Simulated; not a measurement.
# MnInNi2, PBE: a self-consistent calculation at fixed positions

Program: an electronic-structure code (development build), plane waves with its own PAW datasets. The cell is strained, with displaced atoms. It was generated, and needn't be a real material.

## Input

Lengths are in Å, energies in eV and positions fractional. Keys for the starting density, mixing and convergence are left out.

```yaml
crystal:
  lattice:
    - [-0.019878, 2.973142, 2.962707]
    - [2.986235, -0.021836, 2.964665]
    - [2.940721, 2.929586, 0.023678]
  atoms:
    - { symbol: Mn, position: [0.500515, 0.504936, 0.511182], spin: 4.5, spin_axis: [1.0, 0.0, 0.0] }
    - { symbol: In, position: [0.005662, 0.015165, 0.993804] }
    - { symbol: Ni, position: [0.274954, 0.217813, 0.266368], spin: 2, spin_axis: [1.0, 0.0, 0.0] }
    - { symbol: Ni, position: [0.742293, 0.743393, 0.735981], spin: 2, spin_axis: [1.0, 0.0, 0.0] }
kpoints:
  mp_grid: { grid: [5, 5, 5], shift: [0.5, 0.5, 0.5] }
magnetization:
  noncollinear: true
  spin_orbit: false
  spin_spiral: { q: [0.0, 0.0, 0.0] }
scf:
  occupations: { method: fermi_dirac, width: 0.0583 }
hamiltonian:
  pseudopotentials: { kind: paw }
  xc: pbe
basis:
  ecutwfc: 420
```

## Result

- Free energy: -21176.1729 eV per cell, -5294.0432 eV per atom (its zero depends on the PAW datasets)
- Energy extrapolated to zero smearing: -21176.1616 eV per cell
- Valence electrons: 64
- k-points at the start of the run: 63
- Spin: spinor wavefunctions

Electrons near each atom are the smooth valence density's integral over a sphere (radii in Å: Mn 1.40, In 1.40, Ni 1.38). The spheres may overlap, only waves up to 11 Å⁻¹ are summed, and the values aren't ionic charges. The spin moments are the program's own, under a smooth weight round each atom that overlaps its neighbours', so an atom can show some of a neighbour's spin and they needn't add up to the total. Each is in the spiral's frame at its atom.

| Atom | Electrons | Spin moment (x, y, z), μB |
|---|---|---|
| Mn 1 | 14.60 | 3.20, 0.00, 0.00 |
| In 2 | 12.01 | -0.02, 0.00, 0.00 |
| Ni 3 | 17.94 | 0.38, 0.00, 0.00 |
| Ni 4 | 17.94 | 0.38, 0.00, 0.00 |

Long-wave Fourier components of the smooth valence density, as its integral over the cell times exp(-iG·r), in electrons:

| h k l | d, Å | Re | Im |
|---|---|---|---|
| 0 1 0 | 3.447 | -0.47 | -0.17 |
| 1 0 0 | 3.444 | -5.74 | -0.11 |
| 1 1 1 | 3.414 | 0.67 | 0.61 |
| 0 0 1 | 3.377 | -5.50 | 1.13 |
| 0 1 1 | 2.973 | -9.21 | -4.60 |
| 1 0 1 | 2.962 | -8.77 | 0.91 |
| 1 1 0 | 2.952 | -9.33 | -3.18 |
| 1 -1 0 | 2.122 | 34.3 | -3.26 |
| 1 2 1 | 2.104 | 34.2 | 1.95 |
| 2 1 1 | 2.099 | 34.0 | -1.35 |
| 1 0 -1 | 2.086 | 34.4 | -0.86 |
| 0 1 -1 | 2.083 | 33.8 | 2.39 |
| 1 1 2 | 2.075 | 33.6 | -0.49 |
| 0 2 1 | 1.805 | -3.86 | -0.01 |

This state isn't known to be the ground state.
